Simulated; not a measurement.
# Pt2CdSr2, r2SCAN: a self-consistent calculation at fixed positions

Program: an electronic-structure code (development build), plane waves with its own PAW datasets. The cell is strained, with displaced atoms. It was generated, and needn't be a real material.

## Input

Lengths are in Å, energies in eV and positions fractional. Keys for the starting density, mixing and convergence are left out.

```yaml
crystal:
  lattice:
    - [-2.320534, 3.01046, 4.651967]
    - [4.616916, -0.008436, -0.006536]
    - [2.309552, 3.008808, -4.65635]
  atoms:
    - { symbol: Pt, position: [0.721421, 0.513275, 0.686105] }
    - { symbol: Pt, position: [0.292516, 0.524461, 0.264259] }
    - { symbol: Cd, position: [0.987286, 0.009963, 0.007039] }
    - { symbol: Sr, position: [0.693458, 0.172391, 0.346684] }
    - { symbol: Sr, position: [0.290141, 0.806619, 0.68127] }
kpoints:
  mp_grid: { grid: [4, 4, 4], shift: [0.0, 0.5, 0.0] }
magnetization:
  spin_polarized: false
scf:
  occupations: { method: fermi_dirac }
  lower_state_search: "off"
hamiltonian:
  pseudopotentials: { kind: paw }
  xc: r2scan
basis:
  ecutwfc: 500
```

## Result

- Free energy: -40455.5985 eV per cell, -8091.1197 eV per atom (its zero depends on the PAW datasets)
- Energy extrapolated to zero smearing: -40455.5683 eV per cell
- Valence electrons: 76
- k-points at the start of the run: 32
- Spin: not polarised

Electrons near each atom are the smooth valence density's integral over a sphere (radii in Å: Pt 1.40, Cd 1.40, Sr 1.40). The spheres may overlap, only waves up to 11 Å⁻¹ are summed, and the values aren't ionic charges.

| Atom | Electrons |
|---|---|
| Pt 1 | 17.03 |
| Pt 2 | 17.00 |
| Cd 3 | 18.78 |
| Sr 4 | 8.12 |
| Sr 5 | 8.05 |

Long-wave Fourier components of the smooth valence density, as its integral over the cell times exp(-iG·r), in electrons:

| h k l | d, Å | Re | Im |
|---|---|---|---|
| 0 0 1 | 5.057 | 2.74 | -1.31 |
| 1 0 0 | 5.050 | 6.11 | 1.47 |
| 1 0 -1 | 4.651 | 36.0 | -5.06 |
| 1 -1 -1 | 4.140 | -6.82 | 5.58 |
| 0 1 0 | 4.131 | -6.27 | 2.62 |
| 1 -1 0 | 3.670 | 8.44 | 2.66 |
| 0 1 1 | 3.657 | 10.8 | -1.10 |
| 1 0 1 | 3.010 | 3.16 | -2.04 |
| 2 -1 -1 | 2.883 | 22.7 | 3.86 |
| 1 -1 -2 | 2.879 | 24.1 | 2.37 |
| 0 1 -1 | 2.879 | 22.5 | -0.63 |
| 1 1 0 | 2.870 | 24.8 | 0.13 |
| 1 0 -2 | 2.758 | 15.4 | 5.78 |
| 2 0 -1 | 2.755 | 15.9 | 4.92 |

This state isn't known to be the ground state.
